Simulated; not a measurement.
# O3CoPr, PBE: a self-consistent calculation at fixed positions

Program: an electronic-structure code (development build), plane waves with its own PAW datasets. The cell is a known structure type with other elements put in, then strained and with its atoms displaced. It was generated, and needn't be a real material.

## Input

Lengths are in Å, energies in eV and positions fractional. Keys for the starting density, mixing and convergence are left out.

```yaml
crystal:
  lattice:
    - [3.810189, -0.011327, 0.018112]
    - [-0.011327, 3.825708, 0.0355]
    - [0.018112, 0.0355, 3.870859]
  atoms:
    - { symbol: O, position: [0.549429, 0.533462, 0.003655] }
    - { symbol: O, position: [0.022427, 0.557883, 0.466531] }
    - { symbol: O, position: [0.566164, 0.007692, 0.489835] }
    - { symbol: Co, position: [0.490604, 0.53373, 0.524378] }
    - { symbol: Pr, position: [0.029934, 0.955898, 0.048006] }
kpoints:
  mp_grid: { grid: [5, 5, 5], shift: [0.5, 0.0, 0.5] }
magnetization:
  spin_polarized: false
scf:
  occupations: { method: fermi_dirac }
  lower_state_search: "off"
hamiltonian:
  pseudopotentials: { kind: paw }
  xc: pbe
basis:
  ecutwfc: 420
```

## Result

- Free energy: -13765.2443 eV per cell, -2753.0489 eV per atom (its zero depends on the PAW datasets)
- Energy extrapolated to zero smearing: -13765.0124 eV per cell
- Valence electrons: 48
- k-points at the start of the run: 63
- Spin: not polarised

Electrons near each atom are the smooth valence density's integral over a sphere (radii in Å: O 0.95, Co 1.39, Pr 1.40). The spheres may overlap, only waves up to 11 Å⁻¹ are summed, and the values aren't ionic charges.

| Atom | Electrons |
|---|---|
| O 1 | 5.68 |
| O 2 | 5.74 |
| O 3 | 5.67 |
| Co 4 | 17.92 |
| Pr 5 | 10.42 |

Long-wave Fourier components of the smooth valence density, as the integral over the cell of the density times exp(-iG·r), in electrons:

| h k l | d, Å | Re | Im |
|---|---|---|---|
| 0 0 1 | 3.870 | -11.5 | -1.65 |
| 0 1 0 | 3.825 | -11.0 | 7.59 |
| 1 0 0 | 3.810 | -11.0 | 0.69 |
| 0 1 1 | 2.746 | 11.9 | -4.11 |
| 1 0 1 | 2.728 | 11.8 | -3.76 |
| 1 -1 0 | 2.708 | 11.8 | 1.19 |
| 1 0 -1 | 2.702 | 12.0 | 3.79 |
| 0 1 -1 | 2.696 | 11.0 | 0.92 |
| 1 1 0 | 2.691 | 12.6 | 0.49 |
| 1 1 1 | 2.230 | 2.69 | -1.70 |
| 1 -1 -1 | 2.225 | 3.75 | -6.55 |
| 1 -1 1 | 2.212 | 1.77 | -3.44 |
| 1 1 -1 | 2.189 | 1.01 | -4.44 |
| 0 0 2 | 1.935 | 18.9 | -2.62 |

This state isn't known to be the ground state. Spin polarisation was switched off, and a magnetic state may lie much lower.
